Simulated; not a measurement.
# LuBi2N4Br, PBE: a self-consistent calculation at fixed positions

Program: an electronic-structure code (development build), plane waves with its own PAW datasets. The cell is a known structure type with other elements put in, then strained and with its atoms displaced. It was generated, and needn't be a real material.

## Input

Lengths are in Å, energies in eV and positions fractional. Keys for the starting density, mixing and convergence are left out.

```yaml
crystal:
  lattice:
    - [3.89872, 0.002941, -0.013755]
    - [0.002941, 3.894411, 0.000579]
    - [-0.03266, 0.001375, 9.288219]
  atoms:
    - { symbol: Lu, position: [0.997681, 0.932291, 0.988739] }
    - { symbol: Bi, position: [0.498626, 0.560319, 0.733765] }
    - { symbol: Bi, position: [0.540581, 0.505422, 0.284916] }
    - { symbol: "N", position: [0.497681, 0.940029, 0.857985] }
    - { symbol: "N", position: [0.937445, 0.518908, 0.859087] }
    - { symbol: "N", position: [0.466758, 0.040596, 0.156631] }
    - { symbol: "N", position: [0.007977, 0.492271, 0.138368] }
    - { symbol: Br, position: [0.992768, 0.016556, 0.49095] }
kpoints:
  mp_grid: { grid: [5, 5, 2], shift: [0.0, 0.5, 0.5] }
magnetization:
  spin_polarized: false
scf:
  occupations: { method: fermi_dirac, width: 0.018 }
  lower_state_search: "off"
hamiltonian:
  pseudopotentials: { kind: paw }
  xc: pbe
total_charge: 1
basis:
  ecutwfc: 420
```

## Result

- Free energy: -43849.2328 eV per cell, -5481.1541 eV per atom (its zero depends on the PAW datasets)
- Energy extrapolated to zero smearing: -43849.2283 eV per cell
- Valence electrons: 81
- k-points at the start of the run: 25
- Spin: not polarised

Electrons near each atom are the smooth valence density's integral over a sphere (radii in Å: Lu 1.40, Bi 1.40, N 1.02, Br 1.40). The spheres may overlap, only waves up to 11 Å⁻¹ are summed, and the values aren't ionic charges.

| Atom | Electrons |
|---|---|
| Lu 1 | 23.20 |
| Bi 2 | 13.10 |
| Bi 3 | 12.66 |
| N 4 | 4.89 |
| N 5 | 4.78 |
| N 6 | 4.53 |
| N 7 | 4.56 |
| Br 8 | 5.95 |

Long-wave Fourier components of the smooth valence density, as its integral over the cell times exp(-iG·r), in electrons:

| h k l | d, Å | Re | Im |
|---|---|---|---|
| 0 0 1 | 9.288 | 24.7 | 1.38 |
| 0 0 2 | 4.644 | 0.66 | 6.19 |
| 1 0 0 | 3.899 | 4.17 | 3.30 |
| 0 1 0 | 3.894 | 2.67 | 12.3 |
| 1 0 -1 | 3.604 | 17.8 | -0.62 |
| 0 1 1 | 3.592 | 9.74 | 9.44 |
| 0 1 -1 | 3.591 | 21.7 | 7.17 |
| 1 0 1 | 3.586 | 18.6 | 0.54 |
| 0 0 3 | 3.096 | 9.05 | 2.70 |
| 1 0 -2 | 2.996 | 38.1 | -1.87 |
| 0 1 2 | 2.985 | 28.5 | 4.58 |
| 0 1 -2 | 2.984 | 34.8 | 2.83 |
| 1 0 2 | 2.976 | 32.0 | -0.67 |
| 1 1 0 | 2.757 | 18.5 | 0.35 |

This state isn't known to be the ground state.
